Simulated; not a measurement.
# Au2InLu, PBE +U with spin-orbit coupling: a self-consistent calculation at fixed positions

Program: an electronic-structure code (development build), plane waves with its own PAW datasets. The cell is strained, with displaced atoms. It was generated, and needn't be a real material.

## Input

Lengths are in Å, energies in eV and positions fractional. Keys for the starting density, mixing and convergence are left out.

```yaml
crystal:
  lattice:
    - [-0.006797, 3.299129, 3.26853]
    - [3.285639, -0.025534, 3.287267]
    - [3.283629, 3.315855, -0.023523]
  atoms:
    - { symbol: Au, position: [0.254596, 0.210586, 0.316945] }
    - { symbol: Au, position: [0.834877, 0.725461, 0.683915] }
    - { symbol: In, position: [0.942394, 0.965013, 0.061568] }
    - { symbol: Lu, position: [0.521009, 0.485626, 0.439769] }
kpoints:
  mp_grid: { grid: [5, 5, 5], shift: [0.5, 0.0, 0.0] }
magnetization:
  noncollinear: true
  spin_orbit: true
scf:
  occupations: { method: fermi_dirac, width: 0.0174 }
hamiltonian:
  pseudopotentials: { kind: paw_fr }
  xc: pbe
  hubbard:
    projectors: all-electron-ortho-atomic
    sites: [{ species: Au, l: d, u_eff: 5.5 }]
    double_counting: amf
basis:
  ecutwfc: 420
```

## Result

- Free energy: -46723.4255 eV per cell, -11680.8564 eV per atom (its zero depends on the PAW datasets)
- Energy extrapolated to zero smearing: -46723.4241 eV per cell
- Valence electrons: 76
- k-points at the start of the run: 63
- Spin: spinor wavefunctions, with every site's spin moment under 0.01 μB

Electrons near each atom are the smooth valence density's integral over a sphere (radii in Å: Au 1.40, In 1.40, Lu 1.40). The spheres may overlap, only waves up to 11 Å⁻¹ are summed, and the values aren't ionic charges.

| Atom | Electrons |
|---|---|
| Au 1 | 18.16 |
| Au 2 | 18.20 |
| In 3 | 11.85 |
| Lu 4 | 23.26 |

Eigenvalues of the Hubbard occupation matrices (spin and orbital together):

- Au 1 5d: 0.93 0.93 0.94 0.94 0.95 0.95 0.97 0.97 0.97 0.97
- Au 2 5d: 0.94 0.94 0.94 0.94 0.95 0.95 0.97 0.97 0.97 0.97

Long-wave Fourier components of the smooth valence density, as its integral over the cell times exp(-iG·r), in electrons:

| h k l | d, Å | Re | Im |
|---|---|---|---|
| 0 1 0 | 3.827 | -9.24 | 0.49 |
| 0 0 1 | 3.824 | -21.0 | -10.6 |
| 1 0 0 | 3.799 | -4.12 | 3.82 |
| 1 1 1 | 3.788 | -6.13 | -4.95 |
| 1 0 1 | 3.320 | 1.79 | 11.3 |
| 1 1 0 | 3.289 | 0.84 | 5.69 |
| 0 1 1 | 3.288 | 1.10 | 2.20 |
| 0 1 -1 | 2.352 | 34.4 | 2.42 |
| 1 -1 0 | 2.339 | 35.2 | -10.4 |
| 1 1 2 | 2.333 | 31.7 | 7.06 |
| 1 0 -1 | 2.327 | 30.0 | -6.92 |
| 1 2 1 | 2.324 | 35.8 | 10.3 |
| 2 1 1 | 2.322 | 35.1 | -0.28 |
| 1 -1 1 | 2.007 | -10.5 | -1.74 |

This state isn't known to be the ground state.
